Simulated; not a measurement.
# Pt2Mo, PBE0: a self-consistent calculation at fixed positions

Program: an electronic-structure code (development build), plane waves with its own PAW datasets. The cell matches entry 1522847 of the Crystallography Open Database, at 1.032 times its volume per atom.

## Input

Lengths are in Å, energies in eV and positions fractional. Keys for the starting density, mixing and convergence are left out.

```yaml
crystal:
  lattice:
    - [0.0, 0.0, 3.979727]
    - [2.794298, 0.0, 0.0]
    - [1.397149, 4.191952, -1.989863]
  atoms:
    - { symbol: Pt, position: [0.353, 0.647, 0.706] }
    - { symbol: Pt, position: [0.647, 0.353, 0.294] }
    - { symbol: Mo, position: [0.0, 0.0, 0.0] }
kpoints:
  mp_grid: { grid: [3, 5, 3], shift: [0, 0, 0] }
magnetization:
  spin_polarized: false
scf:
  occupations: { method: gaussian, width: 0.2791 }
hamiltonian:
  pseudopotentials: { kind: paw }
  xc: pbe0
basis:
  ecutwfc: 420
```

## Result

The hybrid ran on the mesh above. Its free energy and density were then corrected to a 5×7×4 mesh, by adding the change that a PBE run showed between the two meshes.

- Free energy: -30002.8442 eV per cell, -10000.9481 eV per atom (its zero depends on the PAW datasets)
- Valence electrons: 50
- k-points at the start of the run: 16
- Spin: not polarised

Electrons near each atom are the smooth valence density's integral over a sphere (radii in Å: Pt 1.40, Mo 1.40). The spheres may overlap, only waves up to 11 Å⁻¹ are summed, and the values aren't ionic charges.

| Atom | Electrons |
|---|---|
| Pt 1 | 17.23 |
| Pt 2 | 17.23 |
| Mo 3 | 12.65 |

Long-wave Fourier components of the smooth valence density, as its integral over the cell times exp(-iG·r), in electrons:

| h k l | d, Å | Re | Im |
|---|---|---|---|
| 0 0 1 | 4.192 | 2.57 | 0.00 |
| 1 0 0 | 3.595 | -6.13 | 0.00 |
| 1 0 -1 | 3.595 | -6.13 | 0.00 |
| 0 1 0 | 2.651 | -4.95 | 0.00 |
| 0 1 1 | 2.651 | -4.95 | 0.00 |
| 1 0 1 | 2.287 | 20.0 | 0.00 |
| 1 0 -2 | 2.287 | 20.0 | 0.00 |
| 1 1 0 | 2.287 | 21.0 | 0.00 |
| 1 -1 -1 | 2.287 | 21.0 | 0.00 |
| 0 0 2 | 2.096 | -7.09 | 0.00 |
| 1 1 1 | 2.008 | 0.83 | 0.00 |
| 1 1 -1 | 2.008 | 0.82 | 0.00 |
| 1 -1 0 | 2.008 | 0.82 | 0.00 |
| 1 -1 -2 | 2.008 | 0.83 | 0.00 |

This state isn't known to be the ground state.
